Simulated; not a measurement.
# Fe2W2O8, r2SCAN: a self-consistent calculation at fixed positions

Program: an electronic-structure code (development build), plane waves with its own PAW datasets. The cell is strained, with displaced atoms. It was generated, and needn't be a real material.

## Input

Lengths are in Å, energies in eV and positions fractional. Keys for the starting density, mixing and convergence are left out.

```yaml
crystal:
  lattice:
    - [4.856644, -0.006808, 0.009341]
    - [-0.008208, 5.851333, 0.005189]
    - [0.00978, 0.004506, 5.057762]
  atoms:
    - { symbol: Fe, position: [0.509694, 0.672343, 0.24625] }
    - { symbol: Fe, position: [0.496518, 0.322717, 0.750902] }
    - { symbol: W, position: [0.001162, 0.169709, 0.25719] }
    - { symbol: W, position: [0.996869, 0.814857, 0.746796] }
    - { symbol: O, position: [0.216999, 0.105659, 0.562592] }
    - { symbol: O, position: [0.789547, 0.107401, 0.935302] }
    - { symbol: O, position: [0.787129, 0.892397, 0.431783] }
    - { symbol: O, position: [0.212462, 0.8906, 0.063218] }
    - { symbol: O, position: [0.251993, 0.373522, 0.107178] }
    - { symbol: O, position: [0.746155, 0.370177, 0.394988] }
    - { symbol: O, position: [0.748443, 0.628136, 0.895457] }
    - { symbol: O, position: [0.255572, 0.622529, 0.610918] }
kpoints:
  mp_grid: { grid: [4, 3, 4], shift: [0.0, 0.0, 0.5] }
magnetization:
  spin_polarized: false
scf:
  occupations: { method: fermi_dirac }
  lower_state_search: "off"
hamiltonian:
  pseudopotentials: { kind: paw }
  xc: r2scan
basis:
  ecutwfc: 500
```

## Result

- Free energy: -34313.9571 eV per cell, -2859.4964 eV per atom (its zero depends on the PAW datasets)
- Energy extrapolated to zero smearing: -34313.9466 eV per cell
- Valence electrons: 108
- k-points at the start of the run: 24
- Spin: not polarised

Electrons near each atom are the smooth valence density's integral over a sphere (radii in Å: Fe 1.40, W 1.40, O 0.95). The spheres may overlap, only waves up to 11 Å⁻¹ are summed, and the values aren't ionic charges.

| Atom | Electrons |
|---|---|
| Fe 1 | 15.21 |
| Fe 2 | 15.22 |
| W 3 | 13.18 |
| W 4 | 13.26 |
| O 5 | 5.77 |
| O 6 | 5.73 |
| O 7 | 5.77 |
| O 8 | 5.74 |
| O 9 | 5.71 |
| O 10 | 5.72 |
| O 11 | 5.77 |
| O 12 | 5.73 |

Long-wave Fourier components of the smooth valence density, as the integral over the cell of the density times exp(-iG·r), in electrons:

| h k l | d, Å | Re | Im |
|---|---|---|---|
| 0 1 0 | 5.851 | -1.25 | 0.21 |
| 0 0 1 | 5.058 | -0.12 | -0.05 |
| 1 0 0 | 4.857 | -2.22 | 0.59 |
| 0 1 1 | 3.830 | 2.27 | 0.12 |
| 0 1 -1 | 3.823 | -3.21 | 1.31 |
| 1 -1 0 | 3.742 | 23.9 | -0.62 |
| 1 1 0 | 3.732 | 21.6 | 0.59 |
| 1 0 1 | 3.510 | 0.43 | -0.09 |
| 1 0 -1 | 3.496 | -1.53 | 0.09 |
| 1 -1 1 | 3.011 | 31.1 | -1.21 |
| 1 1 1 | 3.009 | -32.2 | -0.51 |
| 1 -1 -1 | 3.006 | -31.1 | 1.52 |
| 1 1 -1 | 2.997 | 32.1 | 0.48 |
| 0 2 0 | 2.926 | -18.2 | -1.17 |

This state isn't known to be the ground state. Spin polarisation was switched off, and a magnetic state may lie much lower.
